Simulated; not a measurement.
# NiO5, r2SCAN: a self-consistent calculation at fixed positions

Program: an electronic-structure code (development build), plane waves with its own PAW datasets. The system is an isolated atom, molecule or cluster in a periodic box.

## Input

Lengths are in Å, energies in eV and positions fractional. Keys for the starting density, mixing and convergence are left out.

```yaml
crystal:
  lattice:
    - [12.371924, 0.0, 0.0]
    - [0.0, 12.493664, 0.0]
    - [0.0, 0.0, 12.287119]
  atoms:
    - { symbol: Ni, position: [0.493953834, 0.49661851, 0.476318718], spin: 2 }
    - { symbol: O, position: [0.426172862, 0.602899357, 0.440155652] }
    - { symbol: O, position: [0.500349657, 0.397100643, 0.405719084] }
    - { symbol: O, position: [0.571884046, 0.507384518, 0.596224166] }
    - { symbol: O, position: [0.401008104, 0.460020829, 0.550839431] }
    - { symbol: O, position: [0.598991896, 0.54795048, 0.403775834] }
kpoints:
  mp_grid: { grid: [1, 1, 1], shift: [0.0, 0.0, 0.0] }
magnetization:
  spin_polarized: true
scf:
  occupations: { method: fermi_dirac, width: 0.0186 }
hamiltonian:
  pseudopotentials: { kind: paw }
  xc: r2scan
basis:
  ecutwfc: 500
```

## Result

- Free energy: -8667.5279 eV per cell, -1444.5880 eV per atom (its zero depends on the PAW datasets)
- Energy extrapolated to zero smearing: -8667.5279 eV per cell
- Valence electrons: 48
- k-points at the start of the run: 1
- Spin: collinear
- Total spin moment of the cell: about 6.0 μB

Electrons near each atom are the smooth valence density's integral over a sphere (radii in Å: Ni 1.38, O 0.95). The spheres may overlap, only waves up to 11 Å⁻¹ are summed, and the values aren't ionic charges. The spin moments are the program's own, from other spheres that don't overlap.

| Atom | Electrons | Spin moment, μB |
|---|---|---|
| Ni 1 | 22.06 | 0.72 |
| O 2 | 5.44 | 0.68 |
| O 3 | 5.63 | 0.62 |
| O 4 | 5.32 | 1.10 |
| O 5 | 5.61 | 0.73 |
| O 6 | 5.40 | 0.96 |

Long-wave Fourier components of the smooth valence density, as its integral over the cell times exp(-iG·r), in electrons:

| h k l | d, Å | Re | Im |
|---|---|---|---|
| 0 1 0 | 12.494 | -44.1 | 0.22 |
| 1 0 0 | 12.372 | -43.5 | -0.69 |
| 0 0 1 | 12.287 | -42.9 | -6.19 |
| 1 1 0 | 8.791 | 39.6 | 0.45 |
| 1 -1 0 | 8.791 | 40.4 | -0.03 |
| 0 1 1 | 8.760 | 40.2 | 4.62 |
| 0 1 -1 | 8.760 | 39.0 | -5.16 |
| 1 0 1 | 8.718 | 39.6 | 7.27 |
| 1 0 -1 | 8.718 | 38.5 | -4.52 |
| 1 1 1 | 7.149 | -36.5 | -6.00 |
| 1 1 -1 | 7.149 | -35.0 | 4.01 |
| 1 -1 1 | 7.149 | -36.7 | -5.16 |
| 1 -1 -1 | 7.149 | -35.9 | 3.55 |
| 0 2 0 | 6.247 | 34.4 | -0.31 |

This state isn't known to be the ground state.
